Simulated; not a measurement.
# Nd2Mg4, PBE: a self-consistent calculation at fixed positions

Program: an electronic-structure code (development build), plane waves with its own PAW datasets. The cell is a known structure type with other elements put in, then strained and with its atoms displaced. It was generated, and needn't be a real material.

## Input

Lengths are in Å, energies in eV and positions fractional. Keys for the starting density, mixing and convergence are left out.

```yaml
crystal:
  lattice:
    - [0.004667, 4.30093, 4.291455]
    - [4.3071, -0.006681, 4.302803]
    - [4.295355, 4.300533, 0.005064]
  atoms:
    - { symbol: Nd, position: [0.030371, 0.98989, 0.984021] }
    - { symbol: Nd, position: [0.251852, 0.264606, 0.246763] }
    - { symbol: Mg, position: [0.632416, 0.60388, 0.617852] }
    - { symbol: Mg, position: [0.120674, 0.569728, 0.641857] }
    - { symbol: Mg, position: [0.640537, 0.623414, 0.140485] }
    - { symbol: Mg, position: [0.64736, 0.129237, 0.644426] }
kpoints:
  mp_grid: { grid: [4, 4, 4], shift: [0.5, 0.5, 0.5] }
magnetization:
  spin_polarized: false
scf:
  occupations: { method: fermi_dirac }
  lower_state_search: "off"
hamiltonian:
  pseudopotentials: { kind: paw }
  xc: pbe
basis:
  ecutwfc: 420
```

## Result

- Free energy: -22354.0614 eV per cell, -3725.6769 eV per atom (its zero depends on the PAW datasets)
- Energy extrapolated to zero smearing: -22353.3971 eV per cell
- Valence electrons: 68
- k-points at the start of the run: 32
- Spin: not polarised

Electrons near each atom are the smooth valence density's integral over a sphere (radii in Å: Nd 1.40, Mg 1.40). The spheres may overlap, only waves up to 11 Å⁻¹ are summed, and the values aren't ionic charges.

| Atom | Electrons |
|---|---|
| Nd 1 | 11.50 |
| Nd 2 | 11.51 |
| Mg 3 | 8.98 |
| Mg 4 | 8.97 |
| Mg 5 | 8.96 |
| Mg 6 | 8.97 |

Long-wave Fourier components of the smooth valence density, as its integral over the cell times exp(-iG·r), in electrons:

| h k l | d, Å | Re | Im |
|---|---|---|---|
| 0 1 0 | 4.976 | -5.57 | -0.93 |
| 1 1 1 | 4.965 | -2.56 | 0.36 |
| 1 0 0 | 4.958 | -0.21 | 1.76 |
| 0 0 1 | 4.958 | -1.18 | 3.41 |
| 1 0 1 | 4.304 | 0.04 | -0.83 |
| 0 1 1 | 4.299 | 5.29 | 2.46 |
| 1 1 0 | 4.295 | -1.70 | -0.85 |
| 1 -1 0 | 3.044 | 13.2 | -0.10 |
| 1 2 1 | 3.044 | 12.3 | 2.33 |
| 0 1 -1 | 3.042 | 12.4 | 1.32 |
| 1 1 2 | 3.039 | 12.8 | -0.88 |
| 2 1 1 | 3.038 | 12.4 | -9.68 |
| 1 0 -1 | 3.033 | 12.9 | -3.83 |
| 1 -1 1 | 2.598 | 11.3 | -18.3 |

This state isn't known to be the ground state.
